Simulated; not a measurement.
# Ca2H2Br2, PBE: a self-consistent calculation at fixed positions

Program: an electronic-structure code (development build), plane waves with its own PAW datasets. The cell is strained, with displaced atoms. It was generated, and needn't be a real material.

## Input

Lengths are in Å, energies in eV and positions fractional. Keys for the starting density, mixing and convergence are left out.

```yaml
crystal:
  lattice:
    - [3.895077, 0.001707, -0.012563]
    - [0.001707, 3.973473, 0.062616]
    - [-0.025762, 0.128398, 7.840796]
  atoms:
    - { symbol: Ca, position: [0.025147, 0.52543, 0.096819] }
    - { symbol: Ca, position: [0.481804, 0.000312, 0.893581] }
    - { symbol: H, position: [0.961325, 0.077876, 0.996901] }
    - { symbol: H, position: [0.486578, 0.534367, 0.991865] }
    - { symbol: Br, position: [0.9856, 0.431919, 0.684708] }
    - { symbol: Br, position: [0.503537, 0.994919, 0.372082] }
kpoints:
  mp_grid: { grid: [5, 5, 3], shift: [0.0, 0.5, 0.0] }
magnetization:
  spin_polarized: false
scf:
  occupations: { method: fermi_dirac }
  lower_state_search: "off"
hamiltonian:
  pseudopotentials: { kind: paw }
  xc: pbe
basis:
  ecutwfc: 420
```

## Result

- Free energy: -9237.7335 eV per cell, -1539.6223 eV per atom (its zero depends on the PAW datasets)
- Energy extrapolated to zero smearing: -9237.7335 eV per cell
- Valence electrons: 36
- k-points at the start of the run: 38
- Spin: not polarised

Electrons near each atom are the smooth valence density's integral over a sphere (radii in Å: Ca 1.40, H 0.66, Br 1.40). The spheres may overlap, only waves up to 11 Å⁻¹ are summed, and the values aren't ionic charges.

| Atom | Electrons |
|---|---|
| Ca 1 | 8.53 |
| Ca 2 | 8.56 |
| H 3 | 0.73 |
| H 4 | 0.74 |
| Br 5 | 6.05 |
| Br 6 | 6.00 |

Long-wave Fourier components of the smooth valence density, as its integral over the cell times exp(-iG·r), in electrons:

| h k l | d, Å | Re | Im |
|---|---|---|---|
| 0 0 1 | 7.838 | 9.34 | 1.68 |
| 0 1 0 | 3.972 | 0.40 | -0.83 |
| 0 0 2 | 3.919 | 2.71 | 1.64 |
| 1 0 0 | 3.895 | -0.09 | -1.22 |
| 0 1 1 | 3.590 | 0.66 | 2.63 |
| 0 1 -1 | 3.498 | -3.58 | -0.49 |
| 1 0 -1 | 3.497 | 1.63 | -0.07 |
| 1 0 1 | 3.479 | 0.91 | -2.77 |
| 0 1 2 | 2.836 | 0.80 | 15.2 |
| 1 1 0 | 2.782 | -13.2 | -0.46 |
| 1 -1 0 | 2.780 | -13.8 | 1.06 |
| 1 0 -2 | 2.772 | -0.90 | 13.7 |
| 1 0 2 | 2.754 | -1.03 | -14.5 |
| 0 1 -2 | 2.746 | 0.67 | -12.9 |

This state isn't known to be the ground state.
